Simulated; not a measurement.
# Si2Cr2Gd, HSE06: a self-consistent calculation at fixed positions

Program: an electronic-structure code (development build), plane waves with its own PAW datasets. The cell is a known structure type with other elements put in, at an estimated volume. It was generated, and needn't be a real material.

## Input

Lengths are in Å, energies in eV and positions fractional. Keys for the starting density, mixing and convergence are left out.

```yaml
crystal:
  lattice:
    - [0.0, 4.02722651, 0.0]
    - [4.02722651, 0.0, 0.0]
    - [2.01361326, 2.01361326, -5.40685707]
  atoms:
    - { symbol: Si, position: [0.38631, 0.38631, 0.22738], spin: 0.0 }
    - { symbol: Si, position: [0.61369, 0.61369, 0.77262], spin: 0.0 }
    - { symbol: Cr, position: [0.75, 0.25, 0.5], spin: 2.1 }
    - { symbol: Cr, position: [0.25, 0.75, 0.5], spin: 2.1 }
    - { symbol: Gd, position: [0.0, 0.0, 0.0], spin: 4.9 }
  symmetry: { detect: false, time_reversal: true }
kpoints:
  mp_grid: { grid: [3, 3, 2], shift: [0, 0, 0] }
magnetization:
  spin_polarized: true
scf:
  occupations: { method: fermi_dirac }
hamiltonian:
  pseudopotentials: { kind: paw }
  xc: hse06
basis:
  ecutwfc: 420
```

## Result

The hybrid ran on the mesh above. Its free energy and density were then corrected to a 5×5×4 mesh, by adding the change that a PBE run showed between the two meshes.

- Free energy: -17363.7344 eV per cell, -3472.7469 eV per atom (its zero depends on the PAW datasets)
- Valence electrons: 54
- k-points at the start of the run: 10
- Spin: collinear
- Total spin moment of the cell: about 7.0 μB

Electrons near each atom are the smooth valence density's integral over a sphere (radii in Å: Si 1.40, Cr 1.40, Gd 1.40). The spheres may overlap, only waves up to 11 Å⁻¹ are summed, and the values aren't ionic charges. The spin moments are the program's own, from other spheres that don't overlap.

| Atom | Electrons | Spin moment, μB |
|---|---|---|
| Si 1 | 3.62 | -0.02 |
| Si 2 | 3.62 | -0.02 |
| Cr 3 | 13.39 | -3.32 |
| Cr 4 | 13.39 | 3.27 |
| Gd 5 | 15.66 | 7.08 |

Long-wave Fourier components of the smooth valence density, as its integral over the cell times exp(-iG·r), in electrons:

| h k l | d, Å | Re | Im |
|---|---|---|---|
| 0 0 1 | 5.407 | -8.88 | 0.00 |
| 0 1 1 | 3.774 | 9.55 | 0.00 |
| 1 0 1 | 3.774 | 9.55 | 0.00 |
| 0 1 0 | 3.774 | 9.55 | 0.00 |
| 1 0 0 | 3.774 | 9.55 | 0.00 |
| 1 1 1 | 2.848 | -6.44 | 0.00 |
| 1 -1 0 | 2.848 | -6.44 | 0.00 |
| 0 0 2 | 2.703 | 25.3 | 0.00 |
| 0 1 2 | 2.686 | 10.2 | -0.01 |
| 1 0 2 | 2.686 | 10.2 | 0.01 |
| 0 1 -1 | 2.686 | 10.2 | 0.01 |
| 1 0 -1 | 2.686 | 10.2 | -0.01 |
| 1 1 2 | 2.520 | 25.3 | 0.00 |
| 1 -1 1 | 2.520 | 25.3 | 0.00 |

This state isn't known to be the ground state.
